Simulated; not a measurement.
# GeF4, r2SCAN: a self-consistent calculation at fixed positions

Program: an electronic-structure code (development build), plane waves with its own PAW datasets. The system is an isolated atom, molecule or cluster in a periodic box.

## Input

Lengths are in Å, energies in eV and positions fractional. Keys for the starting density, mixing and convergence are left out.

```yaml
crystal:
  lattice:
    - [13.584431, 0.0, 0.0]
    - [0.0, 13.878547, 0.0]
    - [0.0, 0.0, 13.930559]
  atoms:
    - { symbol: Ge, position: [0.461894382, 0.515958476, 0.510983665] }
    - { symbol: F, position: [0.415611694, 0.5499656, 0.405285122] }
    - { symbol: F, position: [0.420932847, 0.406804006, 0.537755873] }
    - { symbol: F, position: [0.43215527, 0.593195994, 0.594714878] }
    - { symbol: F, position: [0.584388306, 0.509660633, 0.499641433] }
kpoints:
  mp_grid: { grid: [1, 1, 1], shift: [0.0, 0.0, 0.0] }
magnetization:
  spin_polarized: false
scf:
  occupations: { method: fermi_dirac }
  lower_state_search: "off"
hamiltonian:
  pseudopotentials: { kind: paw }
  xc: r2scan
basis:
  ecutwfc: 500
```

## Result

- Free energy: -7542.5480 eV per cell, -1508.5096 eV per atom (its zero depends on the PAW datasets)
- Energy extrapolated to zero smearing: -7542.5480 eV per cell
- Valence electrons: 42
- k-points at the start of the run: 1
- Spin: not polarised

Electrons near each atom are the smooth valence density's integral over a sphere (radii in Å: Ge 1.40, F 0.96). The spheres may overlap, only waves up to 11 Å⁻¹ are summed, and the values aren't ionic charges.

| Atom | Electrons |
|---|---|
| Ge 1 | 16.24 |
| F 2 | 6.80 |
| F 3 | 6.81 |
| F 4 | 6.83 |
| F 5 | 6.80 |

Long-wave Fourier components of the smooth valence density, as its integral over the cell times exp(-iG·r), in electrons:

| h k l | d, Å | Re | Im |
|---|---|---|---|
| 0 0 1 | 13.931 | -38.7 | 2.53 |
| 0 1 0 | 13.879 | -38.5 | 3.91 |
| 1 0 0 | 13.584 | -37.5 | -9.37 |
| 0 1 1 | 9.832 | 35.5 | -4.66 |
| 0 1 -1 | 9.832 | 35.7 | -1.17 |
| 1 0 1 | 9.726 | 35.2 | 5.56 |
| 1 0 -1 | 9.726 | 33.9 | 10.5 |
| 1 1 0 | 9.708 | 35.4 | 4.42 |
| 1 -1 0 | 9.708 | 33.5 | 11.6 |
| 1 1 1 | 7.965 | -32.5 | -2.49 |
| 1 1 -1 | 7.965 | -32.3 | -5.73 |
| 1 -1 1 | 7.965 | -31.9 | -7.62 |
| 1 -1 -1 | 7.965 | -30.8 | -11.4 |
| 0 0 2 | 6.965 | 30.0 | -4.75 |

This state isn't known to be the ground state.
